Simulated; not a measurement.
# Bi2O4Br2Mg2, PBE: a self-consistent calculation at fixed positions

Program: an electronic-structure code (development build), plane waves with its own PAW datasets. The cell is a known structure type with other elements put in, then strained and with its atoms displaced. It was generated, and needn't be a real material.

## Input

Lengths are in Å, energies in eV and positions fractional. Keys for the starting density, mixing and convergence are left out.

```yaml
crystal:
  lattice:
    - [5.595171, -0.057102, -0.024319]
    - [2.861071, -6.062969, -0.16459]
    - [0.023807, -0.134214, -5.282844]
  atoms:
    - { symbol: Bi, position: [0.078736, 0.835098, 0.749102] }
    - { symbol: Bi, position: [0.917415, 0.164246, 0.264018] }
    - { symbol: O, position: [0.255313, 0.001076, 0.001408] }
    - { symbol: O, position: [0.760244, 0.990025, 0.516456] }
    - { symbol: O, position: [0.74577, 0.003669, 0.000625] }
    - { symbol: O, position: [0.239216, 0.004543, 0.521065] }
    - { symbol: Br, position: [0.742886, 0.493078, 0.776629] }
    - { symbol: Br, position: [0.245817, 0.494806, 0.254585] }
    - { symbol: Mg, position: [0.407773, 0.220902, 0.743113] }
    - { symbol: Mg, position: [0.609787, 0.783517, 0.244053] }
kpoints:
  mp_grid: { grid: [4, 3, 4], shift: [0.0, 0.0, 0.0] }
magnetization:
  spin_polarized: false
scf:
  occupations: { method: fermi_dirac }
  lower_state_search: "off"
hamiltonian:
  pseudopotentials: { kind: paw }
  xc: pbe
basis:
  ecutwfc: 420
```

## Result

- Free energy: -36480.3631 eV per cell, -3648.0363 eV per atom (its zero depends on the PAW datasets)
- Energy extrapolated to zero smearing: -36480.3631 eV per cell
- Valence electrons: 88
- k-points at the start of the run: 26
- Spin: not polarised

Electrons near each atom are the smooth valence density's integral over a sphere (radii in Å: Bi 1.40, O 0.95, Br 1.40, Mg 1.40). The spheres may overlap, only waves up to 11 Å⁻¹ are summed, and the values aren't ionic charges.

| Atom | Electrons |
|---|---|
| Bi 1 | 13.09 |
| Bi 2 | 12.92 |
| O 3 | 5.64 |
| O 4 | 5.75 |
| O 5 | 5.67 |
| O 6 | 5.73 |
| Br 7 | 6.10 |
| Br 8 | 6.09 |
| Mg 9 | 8.71 |
| Mg 10 | 8.67 |

Long-wave Fourier components of the smooth valence density, as its integral over the cell times exp(-iG·r), in electrons:

| h k l | d, Å | Re | Im |
|---|---|---|---|
| 0 1 0 | 6.028 | 27.5 | -0.43 |
| 0 0 1 | 5.278 | -0.24 | 1.24 |
| 1 1 0 | 5.114 | 7.58 | 1.16 |
| 1 0 0 | 5.035 | 6.74 | 0.96 |
| 0 1 1 | 4.074 | -3.04 | 1.97 |
| 0 1 -1 | 3.875 | 0.89 | 0.03 |
| 1 1 1 | 3.727 | -12.9 | 0.39 |
| 1 0 -1 | 3.669 | -12.2 | 1.28 |
| 1 1 -1 | 3.621 | 10.7 | -2.01 |
| 1 0 1 | 3.618 | 8.76 | 0.16 |
| 1 2 0 | 3.296 | 6.73 | -0.64 |
| 1 -1 0 | 3.233 | 6.88 | -0.27 |
| 0 2 0 | 3.014 | 3.24 | 0.80 |
| 1 2 1 | 2.855 | -31.8 | 0.79 |

This state isn't known to be the ground state.
